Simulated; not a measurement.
# C2OH6, r2SCAN: a self-consistent calculation at fixed positions

Program: an electronic-structure code (development build), plane waves with its own PAW datasets. The system is an isolated atom, molecule or cluster in a periodic box.

## Input

Lengths are in Å, energies in eV and positions fractional. Keys for the starting density, mixing and convergence are left out.

```yaml
crystal:
  lattice:
    - [13.383019, 0.0, 0.0]
    - [0.0, 13.76263, 0.0]
    - [0.0, 0.0, 13.490551]
  atoms:
    - { symbol: C, position: [0.462595807, 0.555371146, 0.552989343] }
    - { symbol: O, position: [0.449152999, 0.471819241, 0.498306462] }
    - { symbol: C, position: [0.533463097, 0.453699293, 0.441505746] }
    - { symbol: H, position: [0.528542292, 0.555807782, 0.604657241] }
    - { symbol: H, position: [0.39700748, 0.572230258, 0.606157041] }
    - { symbol: H, position: [0.472264032, 0.613943071, 0.504330333] }
    - { symbol: H, position: [0.528557439, 0.386056929, 0.405161372] }
    - { symbol: H, position: [0.60299252, 0.454832302, 0.492367337] }
    - { symbol: H, position: [0.544979307, 0.515464425, 0.393842959] }
kpoints:
  mp_grid: { grid: [1, 1, 1], shift: [0.0, 0.0, 0.0] }
magnetization:
  spin_polarized: false
scf:
  occupations: { method: fixed }
  lower_state_search: "off"
hamiltonian:
  pseudopotentials: { kind: paw }
  xc: r2scan
basis:
  ecutwfc: 500
```

## Result

- Free energy: -1167.2410 eV per cell, -129.6934 eV per atom (its zero depends on the PAW datasets)
- Valence electrons: 20
- k-points at the start of the run: 1
- Spin: not polarised

Electrons near each atom are the smooth valence density's integral over a sphere (radii in Å: C 1.06, O 0.95, H 0.66). The spheres may overlap, only waves up to 11 Å⁻¹ are summed, and the values aren't ionic charges.

| Atom | Electrons |
|---|---|
| C 1 | 4.83 |
| O 2 | 6.07 |
| C 3 | 4.85 |
| H 4 | 0.85 |
| H 5 | 0.81 |
| H 6 | 0.95 |
| H 7 | 0.93 |
| H 8 | 0.82 |
| H 9 | 0.91 |

Long-wave Fourier components of the smooth valence density, as its integral over the cell times exp(-iG·r), in electrons:

| h k l | d, Å | Re | Im |
|---|---|---|---|
| 0 1 0 | 13.763 | -18.4 | -0.30 |
| 0 0 1 | 13.491 | -18.3 | -0.15 |
| 1 0 0 | 13.383 | -18.6 | -1.58 |
| 0 1 1 | 9.634 | 15.3 | 0.51 |
| 0 1 -1 | 9.634 | 18.5 | 0.23 |
| 1 1 0 | 9.595 | 17.8 | 1.77 |
| 1 -1 0 | 9.595 | 16.4 | 1.19 |
| 1 0 1 | 9.501 | 18.1 | 1.78 |
| 1 0 -1 | 9.501 | 15.9 | 1.34 |
| 1 1 1 | 7.819 | -15.8 | -1.92 |
| 1 1 -1 | 7.819 | -16.8 | -1.67 |
| 1 -1 1 | 7.819 | -17.5 | -1.41 |
| 1 -1 -1 | 7.819 | -12.6 | -0.84 |
| 0 2 0 | 6.881 | 14.3 | 0.74 |

This state isn't known to be the ground state.
